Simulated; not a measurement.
# Na2Fe2F6, r2SCAN: a self-consistent calculation at fixed positions

Program: an electronic-structure code (development build), plane waves with its own PAW datasets. The cell is strained, with displaced atoms. It was generated, and needn't be a real material.

## Input

Lengths are in Å, energies in eV and positions fractional. Keys for the starting density, mixing and convergence are left out.

```yaml
crystal:
  lattice:
    - [3.117779, -0.04677, -0.0478]
    - [1.634973, -4.970388, -0.025694]
    - [0.113626, -0.002621, -7.727032]
  atoms:
    - { symbol: Na, position: [0.726741, 0.477727, 0.745808] }
    - { symbol: Na, position: [0.276991, 0.495788, 0.244285] }
    - { symbol: Fe, position: [0.985495, 0.009506, 0.009744], spin: 4.0 }
    - { symbol: Fe, position: [0.938131, 0.002269, 0.484833], spin: -4.0 }
    - { symbol: F, position: [0.046571, 0.812068, 0.761884] }
    - { symbol: F, position: [0.909155, 0.171155, 0.251213] }
    - { symbol: F, position: [0.682081, 0.776134, 0.069135] }
    - { symbol: F, position: [0.397381, 0.244949, 0.549613] }
    - { symbol: F, position: [0.304305, 0.24284, 0.926713] }
    - { symbol: F, position: [0.639573, 0.756598, 0.443423] }
kpoints:
  mp_grid: { grid: [6, 4, 3], shift: [0.5, 0.0, 0.5] }
magnetization:
  spin_polarized: true
scf:
  occupations: { method: fermi_dirac, width: 0.015 }
hamiltonian:
  pseudopotentials: { kind: paw }
  xc: r2scan
basis:
  ecutwfc: 500
```

## Result

- Free energy: -16815.0570 eV per cell, -1681.5057 eV per atom (its zero depends on the PAW datasets)
- Energy extrapolated to zero smearing: -16815.0570 eV per cell
- Valence electrons: 92
- k-points at the start of the run: 36
- Spin: collinear
- Total spin moment of the cell: about 0.0 μB

Electrons near each atom are the smooth valence density's integral over a sphere (radii in Å: Na 1.40, Fe 1.40, F 0.96). The spheres may overlap, only waves up to 11 Å⁻¹ are summed, and the values aren't ionic charges. The spin moments are the program's own, from other spheres that don't overlap.

| Atom | Electrons | Spin moment, μB |
|---|---|---|
| Na 1 | 8.36 | 0.00 |
| Na 2 | 8.36 | 0.00 |
| Fe 3 | 15.85 | 3.23 |
| Fe 4 | 15.95 | -3.22 |
| F 5 | 6.73 | 0.01 |
| F 6 | 6.80 | -0.01 |
| F 7 | 6.80 | 0.10 |
| F 8 | 6.80 | -0.10 |
| F 9 | 6.78 | 0.08 |
| F 10 | 6.79 | -0.08 |

Long-wave Fourier components of the smooth valence density, as its integral over the cell times exp(-iG·r), in electrons:

| h k l | d, Å | Re | Im |
|---|---|---|---|
| 0 0 1 | 7.724 | -0.01 | -2.38 |
| 0 1 0 | 4.945 | 19.3 | -2.03 |
| 0 1 1 | 4.165 | -0.25 | -2.90 |
| 0 1 -1 | 4.165 | 1.97 | 2.90 |
| 0 0 2 | 3.862 | 15.4 | 1.59 |
| 0 1 2 | 3.044 | 32.9 | 1.40 |
| 0 1 -2 | 3.044 | 31.2 | -1.58 |
| 1 1 0 | 2.998 | 14.6 | 7.49 |
| 1 0 0 | 2.946 | 17.4 | 7.48 |
| 1 1 1 | 2.822 | 1.55 | -5.40 |
| 1 0 1 | 2.779 | 3.47 | -5.43 |
| 1 1 -1 | 2.768 | -3.76 | -2.00 |
| 1 0 -1 | 2.727 | 5.92 | -3.67 |
| 0 0 3 | 2.575 | -4.05 | -4.99 |

This state isn't known to be the ground state.
